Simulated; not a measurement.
# In4Ba, a composed functional: a self-consistent calculation at fixed positions

Program: an electronic-structure code (development build), plane waves with its own PAW datasets. The cell is a known structure type with other elements put in, at an estimated volume, with no exact symmetry. It was generated, and needn't be a real material.

## Input

Lengths are in Å, energies in eV and positions fractional. Keys for the starting density, mixing and convergence are left out.

```yaml
crystal:
  lattice:
    - [-0.05419547, 5.04401695, 0.18155695]
    - [4.95446518, -0.05419547, 0.15081119]
    - [2.271378, 2.27971014, -5.70595411]
  atoms:
    - { symbol: In, position: [0.790287, 0.266315, 0.47674] }
    - { symbol: In, position: [0.282576, 0.691997, 0.48775] }
    - { symbol: In, position: [0.398451, 0.398143, 0.200806] }
    - { symbol: In, position: [0.586941, 0.612206, 0.756135] }
    - { symbol: Ba, position: [0.984375, 0.994929, 0.014647] }
kpoints:
  mp_grid: { grid: [4, 4, 3], shift: [0.0, 0.0, 0.5] }
magnetization:
  spin_polarized: false
scf:
  occupations: { method: fermi_dirac }
  lower_state_search: "off"
hamiltonian:
  pseudopotentials: { kind: paw }
  xc: { exchange: { slater: 0.64, rpw86: 0.36 }, correlation: pbe }
basis:
  ecutwfc: 420
```

## Result

- Free energy: -27779.3913 eV per cell, -5555.8783 eV per atom (its zero depends on the PAW datasets)
- Energy extrapolated to zero smearing: -27779.3615 eV per cell
- Valence electrons: 62
- k-points at the start of the run: 26
- Spin: not polarised

Electrons near each atom are the smooth valence density's integral over a sphere (radii in Å: In 1.40, Ba 1.40). The spheres may overlap, only waves up to 11 Å⁻¹ are summed, and the values aren't ionic charges.

| Atom | Electrons |
|---|---|
| In 1 | 11.47 |
| In 2 | 11.55 |
| In 3 | 11.62 |
| In 4 | 11.62 |
| Ba 5 | 7.34 |

Long-wave Fourier components of the smooth valence density, as its integral over the cell times exp(-iG·r), in electrons:

| h k l | d, Å | Re | Im |
|---|---|---|---|
| 0 0 1 | 5.852 | -11.0 | -2.61 |
| 1 0 0 | 4.752 | -10.3 | -0.27 |
| 0 1 0 | 4.661 | -14.4 | 0.09 |
| 1 0 1 | 4.505 | -7.54 | -2.48 |
| 0 1 1 | 4.458 | -5.21 | -0.95 |
| 1 -1 0 | 3.573 | 5.75 | 7.63 |
| 1 1 1 | 3.485 | 4.31 | 2.44 |
| 1 0 -1 | 3.200 | 9.29 | 0.46 |
| 0 1 -1 | 3.160 | 15.3 | -0.71 |
| 1 1 0 | 3.127 | 23.4 | -0.95 |
| 1 -1 -1 | 3.059 | 20.7 | -6.52 |
| 1 -1 1 | 3.039 | 19.1 | -3.42 |
| 1 0 2 | 2.979 | 11.0 | 2.48 |
| 0 1 2 | 2.975 | 8.60 | 0.49 |

This state isn't known to be the ground state.
